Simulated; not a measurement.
# Au4Pb2P4, a composed functional: a self-consistent calculation at fixed positions

Program: an electronic-structure code (development build), plane waves with its own PAW datasets. The cell is a slab in vacuum. It was generated, and needn't be a real material.

## Input

Lengths are in Å, energies in eV and positions fractional. Keys for the starting density, mixing and convergence are left out.

```yaml
crystal:
  lattice:
    - [10.692449, 0.0, 0.0]
    - [-0.048172, -3.158874, 0.0]
    - [0.0, 0.0, 20.61267751]
  atoms:
    - { symbol: Au, position: [0.762548, 0.336163, 0.57362095] }
    - { symbol: Au, position: [0.252017, 0.857515, 0.54365296] }
    - { symbol: Au, position: [0.005577, 0.872033, 0.42211776] }
    - { symbol: Au, position: [0.506509, 0.872481, 0.42506914] }
    - { symbol: Pb, position: [0.75245, 0.363738, 0.43449475] }
    - { symbol: Pb, position: [0.250237, 0.376365, 0.41236758] }
    - { symbol: P, position: [0.963757, 0.332528, 0.58538297] }
    - { symbol: P, position: [0.464281, 0.846306, 0.53220618] }
    - { symbol: P, position: [0.052146, 0.862294, 0.53077747] }
    - { symbol: P, position: [0.554635, 0.338579, 0.58763242] }
kpoints:
  mp_grid: { grid: [2, 6, 1], shift: [0.0, 0.5, 0.0] }
magnetization:
  spin_polarized: false
scf:
  occupations: { method: fermi_dirac }
  lower_state_search: "off"
hamiltonian:
  pseudopotentials: { kind: paw }
  xc: { exchange: { b88: 0.38, pbe: 0.62 }, correlation: lyp }
efield:
  axis: 3
  dipole_correction: true
basis:
  ecutwfc: 420
```

## Result

- Free energy: -79446.2406 eV per cell, -7944.6241 eV per atom (its zero depends on the PAW datasets)
- Energy extrapolated to zero smearing: -79446.1402 eV per cell
- Valence electrons: 124
- k-points at the start of the run: 6
- Spin: not polarised

Electrons near each atom are the smooth valence density's integral over a sphere (radii in Å: Au 1.40, Pb 1.40, P 1.39). The spheres may overlap, only waves up to 11 Å⁻¹ are summed, and the values aren't ionic charges.

| Atom | Electrons |
|---|---|
| Au 1 | 18.19 |
| Au 2 | 18.17 |
| Au 3 | 17.90 |
| Au 4 | 17.91 |
| Pb 5 | 12.00 |
| Pb 6 | 11.99 |
| P 7 | 5.15 |
| P 8 | 5.27 |
| P 9 | 5.47 |
| P 10 | 4.98 |

Long-wave Fourier components of the smooth valence density, as its integral over the cell times exp(-iG·r), in electrons:

| h k l | d, Å | Re | Im |
|---|---|---|---|
| 0 0 1 | 20.613 | -110 | -9.57 |
| 1 0 0 | 10.691 | 1.41 | 0.13 |
| 0 0 2 | 10.306 | 74.7 | 15.4 |
| 1 0 1 | 9.491 | -6.60 | 0.73 |
| 1 0 -1 | 9.491 | 4.39 | 0.41 |
| 1 0 2 | 7.420 | 8.18 | -2.95 |
| 1 0 -2 | 7.420 | -7.54 | -2.08 |
| 0 0 3 | 6.871 | -28.5 | -15.4 |
| 1 0 3 | 5.780 | -4.92 | 6.08 |
| 1 0 -3 | 5.780 | 6.20 | 4.39 |
| 2 0 0 | 5.346 | -9.81 | -0.47 |
| 2 0 1 | 5.174 | 7.91 | -11.4 |
| 2 0 -1 | 5.174 | 11.3 | 12.1 |
| 0 0 4 | 5.153 | -14.4 | 9.57 |

This state isn't known to be the ground state.
